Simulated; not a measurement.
# Bi2Se4ClEu, LDA: a self-consistent calculation at fixed positions

Program: an electronic-structure code (development build), plane waves with its own PAW datasets. The cell is a known structure type with other elements put in, at an estimated volume. It was generated, and needn't be a real material.

## Input

Lengths are in Å, energies in eV and positions fractional. Keys for the starting density, mixing and convergence are left out.

```yaml
crystal:
  lattice:
    - [4.430511, 0.0, 0.0]
    - [0.0, 4.430511, 0.0]
    - [0.0, 0.0, 10.198349]
  atoms:
    - { symbol: Bi, position: [0.5, 0.5, 0.7172] }
    - { symbol: Bi, position: [0.5, 0.5, 0.2828] }
    - { symbol: Se, position: [0.5, 0.0, 0.842] }
    - { symbol: Se, position: [0.0, 0.5, 0.842] }
    - { symbol: Se, position: [0.5, 0.0, 0.158] }
    - { symbol: Se, position: [0.0, 0.5, 0.158] }
    - { symbol: Cl, position: [0.0, 0.0, 0.5] }
    - { symbol: Eu, position: [0.0, 0.0, 0.0] }
kpoints:
  mp_grid: { grid: [4, 4, 2], shift: [0.5, 0.5, 0.5] }
magnetization:
  spin_polarized: false
scf:
  occupations: { method: fermi_dirac }
  lower_state_search: "off"
hamiltonian:
  pseudopotentials: { kind: paw }
  xc: lda
basis:
  ecutwfc: 420
```

## Result

- Free energy: -55311.1812 eV per cell, -6913.8976 eV per atom (its zero depends on the PAW datasets)
- Energy extrapolated to zero smearing: -55310.7932 eV per cell
- Valence electrons: 118
- k-points at the start of the run: 3
- Spin: not polarised

Electrons near each atom are the smooth valence density's integral over a sphere (radii in Å: Bi 1.40, Se 1.40, Cl 1.28, Eu 1.40). The spheres may overlap, only waves up to 11 Å⁻¹ are summed, and the values aren't ionic charges.

| Atom | Electrons |
|---|---|
| Bi 1 | 12.96 |
| Bi 2 | 12.96 |
| Se 3 | 15.41 |
| Se 4 | 15.41 |
| Se 5 | 15.41 |
| Se 6 | 15.41 |
| Cl 7 | 6.07 |
| Eu 8 | 15.11 |

Long-wave Fourier components of the smooth valence density, as its integral over the cell times exp(-iG·r), in electrons:

| h k l | d, Å | Re | Im |
|---|---|---|---|
| 0 0 1 | 10.198 | 37.2 | 0.00 |
| 0 0 2 | 5.099 | -24.2 | 0.00 |
| 0 1 0 | 4.431 | -3.43 | 0.00 |
| 1 0 0 | 4.431 | -3.43 | 0.00 |
| 0 1 1 | 4.064 | 11.4 | 0.00 |
| 0 1 -1 | 4.064 | 11.4 | 0.00 |
| 1 0 1 | 4.064 | 11.4 | 0.00 |
| 1 0 -1 | 4.064 | 11.4 | 0.00 |
| 0 0 3 | 3.399 | -29.8 | 0.00 |
| 0 1 2 | 3.344 | 30.6 | 0.00 |
| 0 1 -2 | 3.344 | 30.6 | 0.00 |
| 1 0 2 | 3.344 | 30.6 | 0.00 |
| 1 0 -2 | 3.344 | 30.6 | 0.00 |
| 1 1 0 | 3.133 | -14.8 | 0.00 |

This state isn't known to be the ground state.
